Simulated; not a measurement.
# F6CrHg, r2SCAN: a self-consistent calculation at fixed positions

Program: an electronic-structure code (development build), plane waves with its own PAW datasets. The cell is strained, with displaced atoms. It was generated, and needn't be a real material.

## Input

Lengths are in Å, energies in eV and positions fractional. Keys for the starting density, mixing and convergence are left out.

```yaml
crystal:
  lattice:
    - [5.305082, -0.031531, 0.027772]
    - [-2.679848, 4.379192, 0.109195]
    - [0.043957, -2.777163, 4.702155]
  atoms:
    - { symbol: F, position: [0.241807, 0.865827, 0.781287] }
    - { symbol: F, position: [0.918194, 0.161665, 0.779702] }
    - { symbol: F, position: [0.6217, 0.550516, 0.792883] }
    - { symbol: F, position: [0.758834, 0.133975, 0.210752] }
    - { symbol: F, position: [0.079778, 0.831514, 0.206485] }
    - { symbol: F, position: [0.382683, 0.460386, 0.214257] }
    - { symbol: Cr, position: [0.011406, 0.004913, 0.00851] }
    - { symbol: Hg, position: [0.50689, 0.010903, 0.503104] }
kpoints:
  mp_grid: { grid: [4, 5, 4], shift: [0.5, 0.5, 0.0] }
magnetization:
  spin_polarized: true
scf:
  occupations: { method: methfessel_paxton, width: 0.0248 }
hamiltonian:
  pseudopotentials: { kind: paw }
  xc: r2scan
basis:
  ecutwfc: 500
```

## Result

- Free energy: -22069.5282 eV per cell, -2758.6910 eV per atom (its zero depends on the PAW datasets)
- Energy extrapolated to zero smearing: -22069.5282 eV per cell
- Valence electrons: 76
- k-points at the start of the run: 40
- Spin: collinear
- Total spin moment of the cell: about 2.0 μB

Electrons near each atom are the smooth valence density's integral over a sphere (radii in Å: F 0.96, Cr 1.40, Hg 1.40). The spheres may overlap, only waves up to 11 Å⁻¹ are summed, and the values aren't ionic charges. The spin moments are the program's own, from other spheres that don't overlap.

| Atom | Electrons | Spin moment, μB |
|---|---|---|
| F 1 | 6.73 | 0.02 |
| F 2 | 6.70 | -0.03 |
| F 3 | 6.69 | -0.03 |
| F 4 | 6.72 | 0.02 |
| F 5 | 6.72 | -0.02 |
| F 6 | 6.69 | -0.02 |
| Cr 7 | 14.20 | 1.70 |
| Hg 8 | 18.42 | -0.03 |

Long-wave Fourier components of the smooth valence density, as its integral over the cell times exp(-iG·r), in electrons:

| h k l | d, Å | Re | Im |
|---|---|---|---|
| 0 0 1 | 4.778 | 4.04 | -0.11 |
| 1 -1 0 | 4.368 | -2.05 | -0.56 |
| 1 0 0 | 4.347 | -2.20 | 0.11 |
| 0 1 -1 | 4.106 | -2.11 | 0.90 |
| 0 1 0 | 3.820 | 27.4 | -0.80 |
| 1 -1 1 | 3.812 | 27.4 | -1.07 |
| 1 0 -1 | 3.751 | 26.8 | -0.48 |
| 1 0 1 | 2.859 | 19.3 | -1.42 |
| 1 -1 -1 | 2.844 | 19.7 | 0.18 |
| 0 1 -2 | 2.695 | 18.4 | 1.14 |
| 2 -1 0 | 2.652 | 3.79 | -1.07 |
| 1 -2 1 | 2.562 | 5.03 | 0.03 |
| 1 1 -1 | 2.535 | 4.62 | -1.06 |
| 0 1 1 | 2.459 | -3.80 | 0.96 |

This state isn't known to be the ground state.
